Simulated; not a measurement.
# Cd2Mg2, r2SCAN: a self-consistent calculation at fixed positions

Program: an electronic-structure code (development build), plane waves with its own PAW datasets. The cell is disordered. It was generated, and needn't be a real material.

## Input

Lengths are in Å, energies in eV and positions fractional. Keys for the starting density, mixing and convergence are left out.

```yaml
crystal:
  lattice:
    - [4.790739, 0.858048, -0.837717]
    - [0.409526, 4.516833, -1.319417]
    - [0.550612, 0.684491, 4.314567]
  atoms:
    - { symbol: Cd, position: [0.635143, 0.234589, 0.399406] }
    - { symbol: Cd, position: [0.148402, 0.207835, 0.755837] }
    - { symbol: Mg, position: [0.305153, 0.790896, 0.202331] }
    - { symbol: Mg, position: [0.792144, 0.817344, 0.851447] }
kpoints:
  mp_grid: { grid: [4, 4, 4], shift: [0.5, 0.5, 0.0] }
magnetization:
  spin_polarized: false
scf:
  occupations: { method: fermi_dirac, width: 0.0106 }
  lower_state_search: "off"
hamiltonian:
  pseudopotentials: { kind: paw }
  xc: r2scan
basis:
  ecutwfc: 500
```

## Result

- Free energy: -20388.6174 eV per cell, -5097.1543 eV per atom (its zero depends on the PAW datasets)
- Energy extrapolated to zero smearing: -20388.6167 eV per cell
- Valence electrons: 60
- k-points at the start of the run: 32
- Spin: not polarised

Electrons near each atom are the smooth valence density's integral over a sphere (radii in Å: Cd 1.40, Mg 1.40). The spheres may overlap, only waves up to 11 Å⁻¹ are summed, and the values aren't ionic charges.

| Atom | Electrons |
|---|---|
| Cd 1 | 18.75 |
| Cd 2 | 18.77 |
| Mg 3 | 8.86 |
| Mg 4 | 8.88 |

Long-wave Fourier components of the smooth valence density, as the integral over the cell of the density times exp(-iG·r), in electrons:

| h k l | d, Å | Re | Im |
|---|---|---|---|
| 1 0 0 | 4.714 | -1.73 | -0.67 |
| 0 1 0 | 4.480 | 11.4 | -16.9 |
| 0 0 1 | 4.374 | -5.29 | 5.44 |
| 1 1 0 | 3.874 | 1.39 | -0.33 |
| 0 1 -1 | 3.325 | -5.41 | 13.5 |
| 1 0 1 | 3.234 | 13.7 | 11.0 |
| 1 0 -1 | 3.179 | 2.83 | -24.4 |
| 1 1 -1 | 3.030 | -18.3 | 16.9 |
| 0 1 1 | 2.965 | 7.69 | 19.4 |
| 1 -1 0 | 2.851 | 1.47 | -1.16 |
| 1 1 1 | 2.785 | -0.45 | -29.0 |
| 1 -1 1 | 2.485 | 1.37 | 33.9 |
| 2 1 0 | 2.401 | -32.8 | -6.72 |
| 2 0 0 | 2.357 | -14.8 | -14.3 |

This state isn't known to be the ground state.
